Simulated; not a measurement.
# Ni2N2, a composed functional: a self-consistent calculation at fixed positions

Program: an electronic-structure code (development build), plane waves with its own PAW datasets. The cell is a known structure type with other elements put in, at an estimated volume. It was generated, and needn't be a real material.

## Input

Lengths are in Å, energies in eV and positions fractional. Keys for the starting density, mixing and convergence are left out.

```yaml
crystal:
  lattice:
    - [1.3897749, 2.40715469, 0.0]
    - [-1.3897749, 2.40715469, 0.0]
    - [0.0, 0.0, 7.22026134]
  atoms:
    - { symbol: Ni, position: [0.0, 0.0, 0.5] }
    - { symbol: Ni, position: [0.3333, 0.3334, 0.0] }
    - { symbol: "N", position: [0.0, 0.0, 0.0] }
    - { symbol: "N", position: [0.3333, 0.3334, 0.5] }
kpoints:
  mp_grid: { grid: [7, 7, 3], shift: [0.0, 0.0, 0.5] }
magnetization:
  spin_polarized: false
scf:
  occupations: { method: gaussian, width: 0.1502 }
  lower_state_search: "off"
hamiltonian:
  pseudopotentials: { kind: paw }
  xc: { exchange: { rpw86: 0.1, pbe: 0.9 }, correlation: lyp }
basis:
  ecutwfc: 420
```

## Result

- Free energy: -12449.7570 eV per cell, -3112.4392 eV per atom (its zero depends on the PAW datasets)
- Energy extrapolated to zero smearing: -12449.7226 eV per cell
- Valence electrons: 46
- k-points at the start of the run: 32
- Spin: not polarised

Electrons near each atom are the smooth valence density's integral over a sphere (radii in Å: Ni 1.38, N 1.02). The spheres may overlap, only waves up to 11 Å⁻¹ are summed, and the values aren't ionic charges.

| Atom | Electrons |
|---|---|
| Ni 1 | 20.15 |
| Ni 2 | 20.15 |
| N 3 | 5.69 |
| N 4 | 5.69 |

Long-wave Fourier components of the smooth valence density, as its integral over the cell times exp(-iG·r), in electrons:

| h k l | d, Å | Re | Im |
|---|---|---|---|
| 0 0 2 | 3.610 | 36.7 | 0.00 |
| 0 1 0 | 2.407 | 7.37 | -12.8 |
| 1 0 0 | 2.407 | 7.39 | -12.8 |
| 1 1 0 | 2.407 | 7.39 | 12.8 |
| 0 1 1 | 2.284 | -13.5 | -7.77 |
| 0 1 -1 | 2.284 | -13.5 | -7.77 |
| 1 0 1 | 2.284 | -13.5 | -7.77 |
| 1 0 -1 | 2.284 | -13.5 | -7.77 |
| 1 1 1 | 2.284 | -13.5 | 7.77 |
| 1 1 -1 | 2.284 | -13.5 | 7.77 |
| 0 1 2 | 2.003 | 6.28 | -10.9 |
| 0 1 -2 | 2.003 | 6.28 | -10.9 |
| 1 0 2 | 2.003 | 6.29 | -10.9 |
| 1 0 -2 | 2.003 | 6.29 | -10.9 |

This state isn't known to be the ground state.
